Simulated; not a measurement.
# HgPd, PBE: a self-consistent calculation at fixed positions

Program: an electronic-structure code (development build), plane waves with its own PAW datasets. The cell is a known structure type with other elements put in, at an estimated volume. It was generated, and needn't be a real material.

## Input

Lengths are in Å, energies in eV and positions fractional. Keys for the starting density, mixing and convergence are left out.

```yaml
crystal:
  lattice:
    - [3.082518, 0.0, 0.0]
    - [0.0, 3.082518, 0.0]
    - [0.0, 0.0, 3.696863]
  atoms:
    - { symbol: Hg, position: [0.0, 0.0, 0.0] }
    - { symbol: Pd, position: [0.5, 0.5, 0.5] }
kpoints:
  mp_grid: { grid: [6, 6, 5], shift: [0.5, 0.5, 0.0] }
magnetization:
  spin_polarized: false
scf:
  occupations: { method: fermi_dirac, width: 0.0939 }
  lower_state_search: "off"
hamiltonian:
  pseudopotentials: { kind: paw }
  xc: pbe
basis:
  ecutwfc: 420
```

## Result

- Free energy: -20786.6512 eV per cell, -10393.3256 eV per atom (its zero depends on the PAW datasets)
- Energy extrapolated to zero smearing: -20786.6397 eV per cell
- Valence electrons: 38
- k-points at the start of the run: 18
- Spin: not polarised

Electrons near each atom are the smooth valence density's integral over a sphere (radii in Å: Hg 1.40, Pd 1.40). The spheres may overlap, only waves up to 11 Å⁻¹ are summed, and the values aren't ionic charges.

| Atom | Electrons |
|---|---|
| Hg 1 | 18.68 |
| Pd 2 | 17.23 |

Long-wave Fourier components of the smooth valence density, as its integral over the cell times exp(-iG·r), in electrons:

| h k l | d, Å | Re | Im |
|---|---|---|---|
| 0 0 1 | 3.697 | 1.04 | 0.00 |
| 0 1 0 | 3.083 | 0.85 | 0.00 |
| 1 0 0 | 3.083 | 0.85 | 0.00 |
| 0 1 1 | 2.368 | 19.1 | 0.00 |
| 0 1 -1 | 2.368 | 19.1 | 0.00 |
| 1 0 1 | 2.368 | 19.1 | 0.00 |
| 1 0 -1 | 2.368 | 19.1 | 0.00 |
| 1 1 0 | 2.180 | 17.2 | 0.00 |
| 1 -1 0 | 2.180 | 17.2 | 0.00 |
| 1 1 1 | 1.878 | 0.26 | 0.00 |
| 1 1 -1 | 1.878 | 0.26 | 0.00 |
| 1 -1 1 | 1.878 | 0.26 | 0.00 |
| 1 -1 -1 | 1.878 | 0.26 | 0.00 |
| 0 0 2 | 1.848 | 13.3 | 0.00 |

This state isn't known to be the ground state.
